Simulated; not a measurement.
# BPd3Nd, PBE +U: a self-consistent calculation at fixed positions

Program: an electronic-structure code (development build), plane waves with its own PAW datasets. The cell matches entry 1511260 of the Crystallography Open Database, at 1.013 times its volume per atom.

## Input

Lengths are in Å, energies in eV and positions fractional. Keys for the starting density, mixing and convergence are left out.

```yaml
crystal:
  lattice:
    - [4.20553503, 0.0, 0.0]
    - [0.0, 4.20553503, 0.0]
    - [0.0, 0.0, 4.20553503]
  atoms:
    - { symbol: B, position: [0.5, 0.5, 0.5] }
    - { symbol: Pd, position: [0.0, 0.5, 0.5], spin: 1.0 }
    - { symbol: Pd, position: [0.5, 0.0, 0.5], spin: 1.0 }
    - { symbol: Pd, position: [0.5, 0.5, 0.0], spin: 1.0 }
    - { symbol: Nd, position: [0.0, 0.0, 0.0], spin: 3.0 }
kpoints:
  mp_grid: { grid: [4, 4, 4], shift: [0.5, 0.5, 0.5] }
magnetization:
  spin_polarized: true
scf:
  occupations: { method: methfessel_paxton, width: 0.0144 }
hamiltonian:
  pseudopotentials: { kind: paw }
  xc: pbe
  hubbard:
    projectors: all-electron-ortho-atomic
    sites: [{ species: Nd, l: f, u: 3.03, j: 0.48 }]
basis:
  ecutwfc: 420
```

## Result

- Free energy: -28407.7470 eV per cell, -5681.5494 eV per atom (its zero depends on the PAW datasets)
- Energy extrapolated to zero smearing: -28407.7470 eV per cell
- Valence electrons: 71
- k-points at the start of the run: 32 (the crystal's symmetry wasn't imposed)
- Spin: collinear
- Total spin moment of the cell: about 3.7 μB

Electrons near each atom are the smooth valence density's integral over a sphere (radii in Å: B 1.15, Pd 1.40, Nd 1.40). The spheres may overlap, only waves up to 11 Å⁻¹ are summed, and the values aren't ionic charges. The spin moments are the program's own, from other spheres that don't overlap.

| Atom | Electrons | Spin moment, μB |
|---|---|---|
| B 1 | 3.31 | 0.08 |
| Pd 2 | 17.63 | 0.09 |
| Pd 3 | 17.63 | 0.09 |
| Pd 4 | 17.63 | 0.09 |
| Nd 5 | 11.62 | 3.06 |

Eigenvalues of the Hubbard occupation matrices (spin up; spin down):

- Nd 5 4f: 0.01 0.02 0.03 0.03 1.00 1.00 1.00; 0.01 0.01 0.01 0.01 0.01 0.01 0.01

Long-wave Fourier components of the smooth valence density, as its integral over the cell times exp(-iG·r), in electrons:

| h k l | d, Å | Re | Im |
|---|---|---|---|
| 0 0 1 | 4.205 | -7.16 | 0.00 |
| 0 1 0 | 4.205 | -7.16 | 0.00 |
| 1 0 0 | 4.205 | -7.16 | 0.00 |
| 0 1 1 | 2.974 | -3.81 | 0.00 |
| 0 1 -1 | 2.974 | -3.81 | 0.00 |
| 1 0 1 | 2.974 | -3.81 | 0.00 |
| 1 0 -1 | 2.974 | -3.81 | 0.00 |
| 1 1 0 | 2.974 | -3.81 | 0.00 |
| 1 -1 0 | 2.974 | -3.81 | 0.00 |
| 1 1 1 | 2.428 | 32.4 | 0.00 |
| 1 1 -1 | 2.428 | 32.4 | 0.00 |
| 1 -1 1 | 2.428 | 32.4 | 0.00 |
| 1 -1 -1 | 2.428 | 32.4 | 0.00 |
| 0 0 2 | 2.103 | 27.9 | 0.00 |

This state isn't known to be the ground state. An open f shell has many self-consistent states, and a run often ends in a higher one.
